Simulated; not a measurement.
# Al8Te8, a composed functional: a self-consistent calculation at fixed positions

Program: an electronic-structure code (development build), plane waves with its own PAW datasets. The cell is a known structure type with other elements put in, then strained and with its atoms displaced. It was generated, and needn't be a real material.

## Input

Lengths are in Å, energies in eV and positions fractional. Keys for the starting density, mixing and convergence are left out.

```yaml
crystal:
  lattice:
    - [6.310995, 0.038882, -0.002893]
    - [0.035987, 5.720579, 0.188977]
    - [-0.005024, 0.354584, 11.07298]
  atoms:
    - { symbol: Al, position: [0.315863, 0.19087, 0.274055] }
    - { symbol: Al, position: [0.155406, 0.858948, 0.775753] }
    - { symbol: Al, position: [0.830188, 0.338408, 0.69898] }
    - { symbol: Al, position: [0.653978, 0.678756, 0.20096] }
    - { symbol: Te, position: [0.382939, 0.916264, 0.034381] }
    - { symbol: Te, position: [0.089696, 0.088797, 0.538252] }
    - { symbol: Te, position: [0.901791, 0.575907, 0.968195] }
    - { symbol: Te, position: [0.618038, 0.401796, 0.492928] }
    - { symbol: Al, position: [0.414505, 0.404534, 0.149492] }
    - { symbol: Al, position: [0.112136, 0.610995, 0.641489] }
    - { symbol: Al, position: [0.937722, 0.056083, 0.859089] }
    - { symbol: Al, position: [0.597239, 0.967953, 0.346082] }
    - { symbol: Te, position: [0.147102, 0.666967, 0.338686] }
    - { symbol: Te, position: [0.373635, 0.321521, 0.845972] }
    - { symbol: Te, position: [0.625503, 0.849222, 0.671393] }
    - { symbol: Te, position: [0.86629, 0.181503, 0.166896] }
kpoints:
  mp_grid: { grid: [3, 3, 2], shift: [0.5, 0.0, 0.5] }
magnetization:
  spin_polarized: false
scf:
  occupations: { method: cold, width: 0.2322 }
  lower_state_search: "off"
hamiltonian:
  pseudopotentials: { kind: paw }
  xc: { exchange: { rpw86: 0.52, pbe: 0.48 }, correlation: vwn5 }
basis:
  ecutwfc: 420
```

## Result

- Free energy: -60972.4211 eV per cell, -3810.7763 eV per atom (its zero depends on the PAW datasets)
- Energy extrapolated to zero smearing: -60972.4062 eV per cell
- Valence electrons: 152
- k-points at the start of the run: 9
- Spin: not polarised

Electrons near each atom are the smooth valence density's integral over a sphere (radii in Å: Al 1.40, Te 1.40). The spheres may overlap, only waves up to 11 Å⁻¹ are summed, and the values aren't ionic charges.

| Atom | Electrons |
|---|---|
| Al 1 | 2.46 |
| Al 2 | 2.49 |
| Al 3 | 2.19 |
| Al 4 | 2.15 |
| Te 5 | 14.12 |
| Te 6 | 14.13 |
| Te 7 | 14.10 |
| Te 8 | 14.11 |
| Al 9 | 2.45 |
| Al 10 | 2.18 |
| Al 11 | 2.29 |
| Al 12 | 2.12 |
| Te 13 | 14.07 |
| Te 14 | 14.06 |
| Te 15 | 14.06 |
| Te 16 | 14.12 |

Long-wave Fourier components of the smooth valence density, as its integral over the cell times exp(-iG·r), in electrons:

| h k l | d, Å | Re | Im |
|---|---|---|---|
| 0 0 1 | 11.055 | 0.82 | 2.31 |
| 1 0 0 | 6.311 | 0.81 | -0.65 |
| 0 1 0 | 5.711 | 1.71 | -4.04 |
| 0 0 2 | 5.528 | 16.3 | -4.69 |
| 1 0 -1 | 5.484 | 1.11 | 12.0 |
| 1 0 1 | 5.477 | -3.06 | -17.1 |
| 0 1 1 | 5.214 | -0.70 | 4.16 |
| 0 1 -1 | 4.945 | -1.20 | 1.03 |
| 1 1 0 | 4.261 | 2.28 | -7.76 |
| 1 -1 0 | 4.208 | -5.43 | -7.83 |
| 1 0 -2 | 4.161 | -19.0 | -1.21 |
| 1 0 2 | 4.155 | 22.4 | 1.24 |
| 0 1 2 | 4.108 | -5.51 | -31.0 |
| 1 1 1 | 4.041 | -23.4 | -24.3 |

This state isn't known to be the ground state.
